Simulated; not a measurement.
# ThPd2Ge2, a composed functional: a self-consistent calculation at fixed positions

Program: an electronic-structure code (development build), plane waves with its own PAW datasets. The cell is strained, with displaced atoms. It was generated, and needn't be a real material.

## Input

Lengths are in Å, energies in eV and positions fractional. Keys for the starting density, mixing and convergence are left out.

```yaml
crystal:
  lattice:
    - [-0.000895, 4.419048, 0.001314]
    - [4.41776, -0.000895, 0.000382]
    - [2.207984, 2.207531, -5.201521]
  atoms:
    - { symbol: Th, position: [0.031538, 0.005438, 0.008306] }
    - { symbol: Pd, position: [0.697031, 0.250975, 0.528762], spin: 1.0 }
    - { symbol: Pd, position: [0.264478, 0.710191, 0.504036], spin: 1.0 }
    - { symbol: Ge, position: [0.375183, 0.385241, 0.219291] }
    - { symbol: Ge, position: [0.531153, 0.617845, 0.729664] }
kpoints:
  mp_grid: { grid: [3, 3, 2], shift: [0, 0, 0] }
magnetization:
  spin_polarized: true
scf:
  occupations: { method: gaussian, width: 0.062 }
hamiltonian:
  pseudopotentials: { kind: paw }
  xc:
    exchange: pbe
    correlation: pbe
    exx: { coeff: 0.203, omega: 0.283 }
basis:
  ecutwfc: 420
```

## Result

The hybrid ran on the mesh above. Its free energy and density were then corrected to a 5×5×4 mesh, by adding the change that a PBE run showed between the two meshes.

- Free energy: -35779.1480 eV per cell, -7155.8296 eV per atom (its zero depends on the PAW datasets)
- Valence electrons: 76
- k-points at the start of the run: 10
- Spin: collinear
- Total spin moment of the cell: about 0.1 μB

Electrons near each atom are the smooth valence density's integral over a sphere (radii in Å: Th 1.40, Pd 1.40, Ge 1.40). The spheres may overlap, only waves up to 11 Å⁻¹ are summed, and the values aren't ionic charges. The spin moments are the program's own, from other spheres that don't overlap.

| Atom | Electrons | Spin moment, μB |
|---|---|---|
| Th 1 | 8.39 | 0.01 |
| Pd 2 | 17.48 | 0.01 |
| Pd 3 | 17.70 | 0.01 |
| Ge 4 | 13.03 | 0.01 |
| Ge 5 | 13.77 | 0.00 |

Long-wave Fourier components of the smooth valence density, as its integral over the cell times exp(-iG·r), in electrons:

| h k l | d, Å | Re | Im |
|---|---|---|---|
| 0 0 1 | 5.202 | -22.0 | 2.90 |
| 1 0 0 | 4.068 | -18.9 | -7.72 |
| 0 1 0 | 4.067 | -14.2 | -0.55 |
| 1 0 1 | 4.066 | -0.37 | -6.39 |
| 0 1 1 | 4.066 | -3.47 | -2.72 |
| 1 -1 0 | 3.125 | -0.51 | 5.13 |
| 1 1 1 | 3.124 | -3.19 | 3.61 |
| 1 0 -1 | 2.729 | 16.9 | 2.00 |
| 0 1 -1 | 2.728 | 15.6 | -1.71 |
| 0 1 2 | 2.728 | 9.07 | 4.03 |
| 1 0 2 | 2.728 | 14.2 | 8.14 |
| 1 -1 -1 | 2.679 | 26.9 | 2.34 |
| 1 1 0 | 2.679 | 29.1 | 6.14 |
| 1 -1 1 | 2.678 | 19.8 | -4.46 |

This state isn't known to be the ground state.
